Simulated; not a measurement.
# PtI4, r2SCAN: a self-consistent calculation at fixed positions

Program: an electronic-structure code (development build), plane waves with its own PAW datasets. The cell is a known structure type with other elements put in, at an estimated volume, with no exact symmetry. It was generated, and needn't be a real material.

## Input

Lengths are in Å, energies in eV and positions fractional. Keys for the starting density, mixing and convergence are left out.

```yaml
crystal:
  lattice:
    - [5.9427763, 0.04793638, 0.33275557]
    - [0.04793638, 5.98469278, 0.11669446]
    - [0.33275557, 0.11669446, 6.09473783]
  atoms:
    - { symbol: Pt, position: [0.002053, 0.004081, 0.995682] }
    - { symbol: I, position: [0.244943, 0.237863, 0.272423] }
    - { symbol: I, position: [0.761007, 0.719209, 0.253726] }
    - { symbol: I, position: [0.2668, 0.763901, 0.724771] }
    - { symbol: I, position: [0.765117, 0.239713, 0.755725] }
kpoints:
  mp_grid: { grid: [3, 3, 3], shift: [0.5, 0.0, 0.5] }
magnetization:
  spin_polarized: false
scf:
  occupations: { method: fermi_dirac }
  lower_state_search: "off"
hamiltonian:
  pseudopotentials: { kind: paw }
  xc: r2scan
basis:
  ecutwfc: 500
```

## Result

- Free energy: -42647.8461 eV per cell, -8529.5692 eV per atom (its zero depends on the PAW datasets)
- Energy extrapolated to zero smearing: -42647.7254 eV per cell
- Valence electrons: 86
- k-points at the start of the run: 14
- Spin: not polarised

Electrons near each atom are the smooth valence density's integral over a sphere (radii in Å: Pt 1.40, I 1.40). The spheres may overlap, only waves up to 11 Å⁻¹ are summed, and the values aren't ionic charges.

| Atom | Electrons |
|---|---|
| Pt 1 | 16.87 |
| I 2 | 14.96 |
| I 3 | 14.99 |
| I 4 | 14.99 |
| I 5 | 15.02 |

Long-wave Fourier components of the smooth valence density, as its integral over the cell times exp(-iG·r), in electrons:

| h k l | d, Å | Re | Im |
|---|---|---|---|
| 0 0 1 | 6.063 | 11.5 | 0.35 |
| 0 1 0 | 5.981 | 16.2 | -0.64 |
| 1 0 0 | 5.915 | 16.9 | -0.24 |
| 1 0 1 | 4.488 | 14.0 | 2.85 |
| 0 1 1 | 4.340 | 13.5 | 2.49 |
| 1 1 0 | 4.233 | 13.4 | -6.27 |
| 0 1 -1 | 4.181 | 13.1 | -5.08 |
| 1 -1 0 | 4.179 | 13.2 | -1.40 |
| 1 0 -1 | 4.019 | 13.4 | 4.65 |
| 1 1 1 | 3.656 | 13.0 | 46.4 |
| 1 -1 1 | 3.527 | 6.37 | -44.1 |
| 1 -1 -1 | 3.361 | 16.7 | 43.2 |
| 1 1 -1 | 3.312 | 12.4 | -43.2 |
| 0 0 2 | 3.032 | -28.7 | 1.50 |

This state isn't known to be the ground state.
